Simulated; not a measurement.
# Tl4Zr2S6, PBE: a self-consistent calculation at fixed positions

Program: an electronic-structure code (development build), plane waves with its own PAW datasets. The cell is strained, with displaced atoms. It was generated, and needn't be a real material.

## Input

Lengths are in Å, energies in eV and positions fractional. Keys for the starting density, mixing and convergence are left out.

```yaml
crystal:
  lattice:
    - [8.131716, -0.009857, -0.010897]
    - [-0.004688, 3.860827, 0.003723]
    - [-1.387446, 0.011739, 10.440462]
  atoms:
    - { symbol: Tl, position: [0.067852, 0.244091, 0.666414] }
    - { symbol: Tl, position: [0.940495, 0.772545, 0.353888] }
    - { symbol: Tl, position: [0.767803, 0.250356, 0.992866] }
    - { symbol: Tl, position: [0.218931, 0.752595, 0.997761] }
    - { symbol: Zr, position: [0.417952, 0.261011, 0.322364] }
    - { symbol: Zr, position: [0.583436, 0.75373, 0.657378] }
    - { symbol: S, position: [0.155091, 0.265604, 0.216393] }
    - { symbol: S, position: [0.854341, 0.770663, 0.82686] }
    - { symbol: S, position: [0.474412, 0.251664, 0.769011] }
    - { symbol: S, position: [0.53986, 0.782541, 0.236498] }
    - { symbol: S, position: [0.69403, 0.325181, 0.52774] }
    - { symbol: S, position: [0.314836, 0.753434, 0.500532] }
kpoints:
  mp_grid: { grid: [3, 5, 2], shift: [0.0, 0.5, 0.5] }
magnetization:
  spin_polarized: false
scf:
  occupations: { method: fermi_dirac }
  lower_state_search: "off"
hamiltonian:
  pseudopotentials: { kind: paw }
  xc: pbe
basis:
  ecutwfc: 420
```

## Result

- Free energy: -59567.5395 eV per cell, -4963.9616 eV per atom (its zero depends on the PAW datasets)
- Energy extrapolated to zero smearing: -59567.5387 eV per cell
- Valence electrons: 112
- k-points at the start of the run: 15
- Spin: not polarised

Electrons near each atom are the smooth valence density's integral over a sphere (radii in Å: Tl 1.40, Zr 1.40, S 1.32). The spheres may overlap, only waves up to 11 Å⁻¹ are summed, and the values aren't ionic charges.

| Atom | Electrons |
|---|---|
| Tl 1 | 11.13 |
| Tl 2 | 11.13 |
| Tl 3 | 11.22 |
| Tl 4 | 11.13 |
| Zr 5 | 10.15 |
| Zr 6 | 10.05 |
| S 7 | 5.41 |
| S 8 | 5.31 |
| S 9 | 5.40 |
| S 10 | 5.47 |
| S 11 | 5.40 |
| S 12 | 5.31 |

Long-wave Fourier components of the smooth valence density, as the integral over the cell of the density times exp(-iG·r), in electrons:

| h k l | d, Å | Re | Im |
|---|---|---|---|
| 0 0 1 | 10.439 | -6.42 | 1.37 |
| 1 0 0 | 8.059 | -1.63 | 0.11 |
| 1 0 -1 | 6.834 | 13.9 | -0.30 |
| 1 0 1 | 6.005 | -2.77 | 1.22 |
| 0 0 2 | 5.219 | -3.54 | 1.63 |
| 1 0 -2 | 4.674 | 7.98 | -0.62 |
| 1 0 2 | 4.137 | 2.01 | 5.98 |
| 2 0 0 | 4.030 | 2.14 | -2.19 |
| 2 0 -1 | 3.939 | -33.9 | 0.26 |
| 0 1 0 | 3.861 | 0.51 | 0.22 |
| 0 1 1 | 3.623 | 3.66 | -1.70 |
| 0 1 -1 | 3.619 | -1.47 | -0.87 |
| 2 0 1 | 3.602 | -8.72 | -0.83 |
| 1 -1 0 | 3.485 | -0.41 | -1.05 |

This state isn't known to be the ground state.
